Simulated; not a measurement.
# InPt2Er, PBE: a self-consistent calculation at fixed positions

Program: an electronic-structure code (development build), plane waves with its own PAW datasets. The cell is a known structure type with other elements put in, then strained and with its atoms displaced. It was generated, and needn't be a real material.

## Input

Lengths are in Å, energies in eV and positions fractional. Keys for the starting density, mixing and convergence are left out.

```yaml
crystal:
  lattice:
    - [-0.003358, 3.315376, 3.324073]
    - [3.329148, -0.019549, 3.340264]
    - [3.298636, 3.301057, 0.010962]
  atoms:
    - { symbol: In, position: [0.946581, 0.925427, 0.056613] }
    - { symbol: Pt, position: [0.204738, 0.1825, 0.347495] }
    - { symbol: Pt, position: [0.786024, 0.722282, 0.772195] }
    - { symbol: Er, position: [0.485316, 0.491286, 0.509664], spin: 3.0 }
kpoints:
  mp_grid: { grid: [5, 5, 5], shift: [0.5, 0.5, 0.0] }
magnetization:
  spin_polarized: true
scf:
  occupations: { method: methfessel_paxton, width: 0.1609 }
hamiltonian:
  pseudopotentials: { kind: paw }
  xc: pbe
basis:
  ecutwfc: 420
```

## Result

- Free energy: -42733.3831 eV per cell, -10683.3458 eV per atom (its zero depends on the PAW datasets)
- Energy extrapolated to zero smearing: -42733.3850 eV per cell
- Valence electrons: 71
- k-points at the start of the run: 63
- Spin: collinear
- Total spin moment of the cell: about 2.8 μB

Electrons near each atom are the smooth valence density's integral over a sphere (radii in Å: In 1.40, Pt 1.40, Er 1.40). The spheres may overlap, only waves up to 11 Å⁻¹ are summed, and the values aren't ionic charges. The spin moments are the program's own, from other spheres that don't overlap.

| Atom | Electrons | Spin moment, μB |
|---|---|---|
| In 1 | 11.73 | 0.00 |
| Pt 2 | 17.10 | 0.02 |
| Pt 3 | 17.15 | 0.03 |
| Er 4 | 20.20 | 2.70 |

Long-wave Fourier components of the smooth valence density, as its integral over the cell times exp(-iG·r), in electrons:

| h k l | d, Å | Re | Im |
|---|---|---|---|
| 0 1 0 | 3.859 | -5.36 | 4.18 |
| 1 0 0 | 3.834 | -1.34 | 1.64 |
| 1 1 1 | 3.829 | -12.2 | 2.68 |
| 0 0 1 | 3.812 | -13.8 | 0.11 |
| 1 1 0 | 3.327 | 0.01 | 1.06 |
| 1 0 1 | 3.318 | 1.27 | 8.45 |
| 0 1 1 | 3.315 | 0.00 | 2.66 |
| 1 2 1 | 2.358 | 30.8 | 10.3 |
| 1 -1 0 | 2.357 | 33.5 | -4.70 |
| 0 1 -1 | 2.351 | 27.8 | 15.3 |
| 2 1 1 | 2.347 | 30.9 | 5.93 |
| 1 0 -1 | 2.339 | 29.4 | 11.2 |
| 1 1 2 | 2.333 | 32.4 | -5.84 |
| 1 2 0 | 2.012 | -13.7 | -1.18 |

This state isn't known to be the ground state. An open f shell has many self-consistent states, and a run often ends in a higher one.
